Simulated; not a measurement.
# RbH, r2SCAN0: a self-consistent calculation at fixed positions

Program: an electronic-structure code (development build), plane waves with its own PAW datasets. The cell is a known structure type with other elements put in, then strained and with its atoms displaced. It was generated, and needn't be a real material.

## Input

Lengths are in Å, energies in eV and positions fractional. Keys for the starting density, mixing and convergence are left out.

```yaml
crystal:
  lattice:
    - [-0.016487, 3.038573, 3.010989]
    - [2.927829, 0.015712, 2.97879]
    - [2.956572, 3.035117, -0.013031]
  atoms:
    - { symbol: Rb, position: [0.024331, 0.947562, 0.000276] }
    - { symbol: H, position: [0.513498, 0.515876, 0.50856] }
kpoints:
  mp_grid: { grid: [3, 4, 3], shift: [0, 0, 0] }
magnetization:
  spin_polarized: false
scf:
  occupations: { method: fermi_dirac }
hamiltonian:
  pseudopotentials: { kind: paw }
  xc: r2scan0
basis:
  ecutwfc: 500
```

## Result

The hybrid ran on the mesh above. Its free energy and density were then corrected to a 5×5×5 mesh, by adding the change that an r2SCAN run showed between the two meshes.

- Free energy: -3294.1573 eV per cell, -1647.0786 eV per atom (its zero depends on the PAW datasets)
- Valence electrons: 10
- k-points at the start of the run: 19
- Spin: not polarised

Electrons near each atom are the smooth valence density's integral over a sphere (radii in Å: Rb 1.40, H 0.66). The spheres may overlap, only waves up to 11 Å⁻¹ are summed, and the values aren't ionic charges.

| Atom | Electrons |
|---|---|
| Rb 1 | 7.46 |
| H 2 | 0.61 |

Long-wave Fourier components of the smooth valence density, as the integral over the cell of the density times exp(-iG·r), in electrons:

| h k l | d, Å | Re | Im |
|---|---|---|---|
| 1 0 0 | 3.476 | 3.90 | -0.66 |
| 0 0 1 | 3.471 | 3.95 | 0.04 |
| 1 1 1 | 3.450 | 3.88 | 1.07 |
| 0 1 0 | 3.426 | 3.65 | 1.66 |
| 1 0 1 | 3.029 | 5.07 | -0.78 |
| 1 1 0 | 3.001 | 5.00 | 0.58 |
| 0 1 1 | 2.950 | 4.75 | 1.19 |
| 2 1 1 | 2.139 | 2.70 | -0.11 |
| 0 1 -1 | 2.125 | 2.56 | 0.69 |
| 1 0 -1 | 2.120 | 2.64 | -0.34 |
| 1 1 2 | 2.118 | 2.61 | 0.23 |
| 1 -1 0 | 2.109 | 2.39 | -0.98 |
| 1 2 1 | 2.088 | 2.28 | 0.84 |
| 2 0 1 | 1.824 | 0.93 | -0.32 |

This state isn't known to be the ground state.
